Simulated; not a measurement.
# Sr2MoFeO6, a composed functional: a self-consistent calculation at fixed positions

Program: an electronic-structure code (development build), plane waves with its own PAW datasets. The cell is strained, with displaced atoms. It was generated, and needn't be a real material.

## Input

Lengths are in Å, energies in eV and positions fractional. Keys for the starting density, mixing and convergence are left out.

```yaml
crystal:
  lattice:
    - [-0.109004, 5.628009, 0.106716]
    - [5.357573, -0.109004, 0.042994]
    - [2.593781, 2.68379, -3.932767]
  atoms:
    - { symbol: Sr, position: [0.759273, 0.260008, 0.506718] }
    - { symbol: Sr, position: [0.299375, 0.772993, 0.46097] }
    - { symbol: Mo, position: [0.510713, 0.468429, 0.003972] }
    - { symbol: Fe, position: [0.032498, 0.03426, 0.948025] }
    - { symbol: O, position: [0.265314, 0.232846, 0.485792] }
    - { symbol: O, position: [0.772196, 0.7926, 0.448795] }
    - { symbol: O, position: [0.242491, 0.24511, 0.021744] }
    - { symbol: O, position: [0.246159, 0.749097, 0.960166] }
    - { symbol: O, position: [0.716439, 0.733318, 0.00125] }
    - { symbol: O, position: [0.720198, 0.24633, 0.008843] }
kpoints:
  mp_grid: { grid: [4, 4, 5], shift: [0.5, 0.5, 0.5] }
magnetization:
  spin_polarized: false
scf:
  occupations: { method: fermi_dirac }
  lower_state_search: "off"
hamiltonian:
  pseudopotentials: { kind: paw }
  xc: { exchange: { b88: 0.13, rpw86: 0.87 }, correlation: lyp }
basis:
  ecutwfc: 420
```

## Result

- Free energy: -20097.5738 eV per cell, -2009.7574 eV per atom (its zero depends on the PAW datasets)
- Energy extrapolated to zero smearing: -20097.5556 eV per cell
- Valence electrons: 86
- k-points at the start of the run: 40
- Spin: not polarised

Electrons near each atom are the smooth valence density's integral over a sphere (radii in Å: Sr 1.40, Mo 1.40, Fe 1.40, O 0.95). The spheres may overlap, only waves up to 11 Å⁻¹ are summed, and the values aren't ionic charges.

| Atom | Electrons |
|---|---|
| Sr 1 | 8.06 |
| Sr 2 | 8.10 |
| Mo 3 | 14.28 |
| Fe 4 | 16.39 |
| O 5 | 5.81 |
| O 6 | 5.67 |
| O 7 | 5.83 |
| O 8 | 5.69 |
| O 9 | 5.82 |
| O 10 | 5.92 |

Long-wave Fourier components of the smooth valence density, as the integral over the cell of the density times exp(-iG·r), in electrons:

| h k l | d, Å | Re | Im |
|---|---|---|---|
| 1 0 0 | 4.687 | -0.29 | -2.04 |
| 1 0 1 | 4.521 | 3.19 | 2.60 |
| 0 1 0 | 4.486 | 5.41 | -4.90 |
| 0 1 1 | 4.417 | 1.33 | -0.47 |
| 0 0 1 | 4.005 | 20.0 | 0.80 |
| 1 -1 0 | 3.957 | 20.1 | -2.04 |
| 1 1 1 | 3.801 | 20.3 | 3.03 |
| 1 -1 -1 | 2.836 | 17.3 | -3.34 |
| 1 1 0 | 2.811 | 16.8 | -4.92 |
| 2 0 1 | 2.811 | 18.2 | -8.79 |
| 1 -1 1 | 2.795 | 17.3 | -1.37 |
| 1 1 2 | 2.707 | 16.6 | 2.67 |
| 0 2 1 | 2.677 | 16.3 | -0.75 |
| 1 0 -1 | 2.448 | 1.48 | -5.08 |

This state isn't known to be the ground state. Spin polarisation was switched off, and a magnetic state may lie much lower.
